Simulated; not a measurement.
# P2BLi4, PBE: a self-consistent calculation at fixed positions

Program: an electronic-structure code (development build), plane waves with its own PAW datasets. The cell is a known structure type with other elements put in, then strained and with its atoms displaced. It was generated, and needn't be a real material.

## Input

Lengths are in Å, energies in eV and positions fractional. Keys for the starting density, mixing and convergence are left out.

```yaml
crystal:
  lattice:
    - [4.575838, 0.004096, 0.014205]
    - [-2.284372, 3.943802, -0.001913]
    - [-2.267289, 1.32144, 6.221497]
  atoms:
    - { symbol: P, position: [0.411405, 0.585011, 0.205807] }
    - { symbol: P, position: [0.257132, 0.696025, 0.812171] }
    - { symbol: B, position: [0.106232, 0.831962, 0.378221] }
    - { symbol: Li, position: [0.82593, 0.158631, 0.51052] }
    - { symbol: Li, position: [0.723313, 0.302393, 0.130148] }
    - { symbol: Li, position: [0.957408, 0.978123, 0.014947] }
    - { symbol: Li, position: [0.517395, 0.439064, 0.649971] }
kpoints:
  mp_grid: { grid: [5, 5, 3], shift: [0.5, 0.5, 0.5] }
magnetization:
  spin_polarized: false
scf:
  occupations: { method: fermi_dirac }
  lower_state_search: "off"
hamiltonian:
  pseudopotentials: { kind: paw }
  xc: pbe
basis:
  ecutwfc: 420
```

## Result

- Free energy: -2485.0203 eV per cell, -355.0029 eV per atom (its zero depends on the PAW datasets)
- Energy extrapolated to zero smearing: -2484.9925 eV per cell
- Valence electrons: 25
- k-points at the start of the run: 38
- Spin: not polarised

Electrons near each atom are the smooth valence density's integral over a sphere (radii in Å: P 1.39, B 1.15, Li 1.40). The spheres may overlap, only waves up to 11 Å⁻¹ are summed, and the values aren't ionic charges.

| Atom | Electrons |
|---|---|
| P 1 | 4.27 |
| P 2 | 4.26 |
| B 3 | 2.15 |
| Li 4 | 2.50 |
| Li 5 | 2.67 |
| Li 6 | 2.71 |
| Li 7 | 2.57 |

Long-wave Fourier components of the smooth valence density, as its integral over the cell times exp(-iG·r), in electrons:

| h k l | d, Å | Re | Im |
|---|---|---|---|
| 0 0 1 | 6.227 | 1.05 | -1.74 |
| 1 0 0 | 3.881 | -0.44 | -0.66 |
| 1 -1 -1 | 3.866 | 0.30 | 1.55 |
| 0 1 0 | 3.859 | -1.76 | 1.35 |
| 1 -1 0 | 3.648 | -0.39 | 1.54 |
| 1 0 -1 | 3.638 | -1.13 | -0.03 |
| 0 1 1 | 3.638 | -0.51 | 0.81 |
| 0 0 2 | 3.113 | -0.17 | -2.49 |
| 1 0 1 | 3.031 | 1.99 | -1.07 |
| 1 -1 -2 | 3.012 | 0.84 | 2.24 |
| 0 1 -1 | 3.010 | 0.89 | 1.68 |
| 1 -1 1 | 2.722 | 0.38 | 0.36 |
| 0 1 2 | 2.716 | 0.66 | 0.06 |
| 1 0 -2 | 2.709 | 0.62 | 0.49 |

This state isn't known to be the ground state.
